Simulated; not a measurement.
# Fe4Co2, PBE +U with spin-orbit coupling: a self-consistent calculation at fixed positions

Program: an electronic-structure code (development build), plane waves with its own PAW datasets. The cell is a known structure type with other elements put in, at an estimated volume. It was generated, and needn't be a real material.

## Input

Lengths are in Å, energies in eV and positions fractional. Keys for the starting density, mixing and convergence are left out.

```yaml
crystal:
  lattice:
    - [-2.623476, 2.623476, 2.249224]
    - [2.623476, -2.623476, 2.249224]
    - [2.623476, 2.623476, -2.249224]
  atoms:
    - { symbol: Fe, position: [0.658, 0.158, 0.816], spin: 4, spin_axis: [0.60467, 0.60467, -0.51841] }
    - { symbol: Fe, position: [0.158, 0.342, 0.5], spin: 4, spin_axis: [0.60467, 0.60467, -0.51841] }
    - { symbol: Fe, position: [0.342, 0.842, 0.184], spin: 4, spin_axis: [0.60467, 0.60467, -0.51841] }
    - { symbol: Fe, position: [0.842, 0.658, 0.5], spin: 4, spin_axis: [0.60467, 0.60467, -0.51841] }
    - { symbol: Co, position: [0.25, 0.25, 0.0], spin: 3, spin_axis: [0.60467, 0.60467, -0.51841] }
    - { symbol: Co, position: [0.75, 0.75, 0.0], spin: 3, spin_axis: [0.60467, 0.60467, -0.51841] }
kpoints:
  mp_grid: { grid: [5, 5, 5], shift: [0.0, 0.0, 0.0] }
magnetization:
  noncollinear: true
  spin_orbit: true
scf:
  occupations: { method: fermi_dirac }
hamiltonian:
  pseudopotentials: { kind: paw_fr }
  xc: pbe
  hubbard:
    projectors: all-electron-ortho-atomic
    sites:
      - { species: Co, l: d, u_eff: 6.73 }
      - { species: Fe, l: d, u_eff: 5.89 }
basis:
  ecutwfc: 420
```

## Result

- Free energy: -28151.5337 eV per cell, -4691.9223 eV per atom (its zero depends on the PAW datasets)
- Energy extrapolated to zero smearing: -28151.5055 eV per cell
- Valence electrons: 98
- k-points at the start of the run: 125 (the crystal's symmetry wasn't imposed)
- Spin: spinor wavefunctions
- Total spin moment of the cell: about (2.1, 2.1, -6.3) μB

Electrons near each atom are the smooth valence density's integral over a sphere (radii in Å: Fe 1.40, Co 1.39). The spheres may overlap, only waves up to 11 Å⁻¹ are summed, and the values aren't ionic charges. The spin moments are the program's own, under a smooth weight round each atom that overlaps its neighbours', so an atom can show some of a neighbour's spin and they needn't add up to the total.

| Atom | Electrons | Spin moment (x, y, z), μB |
|---|---|---|
| Fe 1 | 16.25 | -1.03, 2.02, -1.27 |
| Fe 2 | 16.25 | 1.47, 1.47, -1.66 |
| Fe 3 | 16.25 | 2.02, -1.03, -1.27 |
| Fe 4 | 16.24 | -1.62, -1.62, 0.76 |
| Co 5 | 17.91 | 0.90, 0.90, -1.25 |
| Co 6 | 17.91 | 0.47, 0.47, -1.66 |

Eigenvalues of the Hubbard occupation matrices (spin and orbital together):

- Fe 1 3d: 0.07 0.07 0.08 0.88 0.88 0.96 0.96 0.97 0.97 0.97
- Fe 2 3d: 0.07 0.08 0.08 0.85 0.88 0.96 0.96 0.97 0.97 0.98
- Fe 3 3d: 0.07 0.07 0.08 0.88 0.88 0.96 0.96 0.97 0.97 0.97
- Fe 4 3d: 0.06 0.06 0.06 0.91 0.92 0.94 0.95 0.96 0.97 0.97
- Co 5 3d: 0.12 0.14 0.89 0.93 0.94 0.96 0.97 0.97 0.97 0.98
- Co 6 3d: 0.12 0.15 0.91 0.92 0.93 0.96 0.96 0.97 0.98 0.98

Long-wave Fourier components of the smooth valence density, as its integral over the cell times exp(-iG·r), in electrons:

| h k l | d, Å | Re | Im |
|---|---|---|---|
| 0 0 1 | 3.710 | 12.6 | 0.00 |
| 1 -1 0 | 3.710 | 12.6 | 0.00 |
| 1 -1 1 | 2.623 | 6.45 | 0.00 |
| 1 -1 -1 | 2.623 | 6.45 | 0.00 |
| 1 1 -1 | 2.249 | 16.5 | 0.00 |
| 0 1 1 | 2.080 | 26.9 | -0.05 |
| 0 1 -2 | 2.080 | -26.9 | -0.02 |
| 1 0 1 | 2.080 | -26.9 | -0.05 |
| 1 0 -2 | 2.080 | 26.9 | -0.02 |
| 1 -2 0 | 2.080 | -26.8 | 0.02 |
| 1 -2 1 | 2.080 | 26.9 | 0.00 |
| 2 -1 0 | 2.080 | 26.8 | -0.02 |
| 2 -1 -1 | 2.080 | -26.9 | 0.00 |
| 0 2 -1 | 1.923 | -28.3 | -0.01 |

This state isn't known to be the ground state.
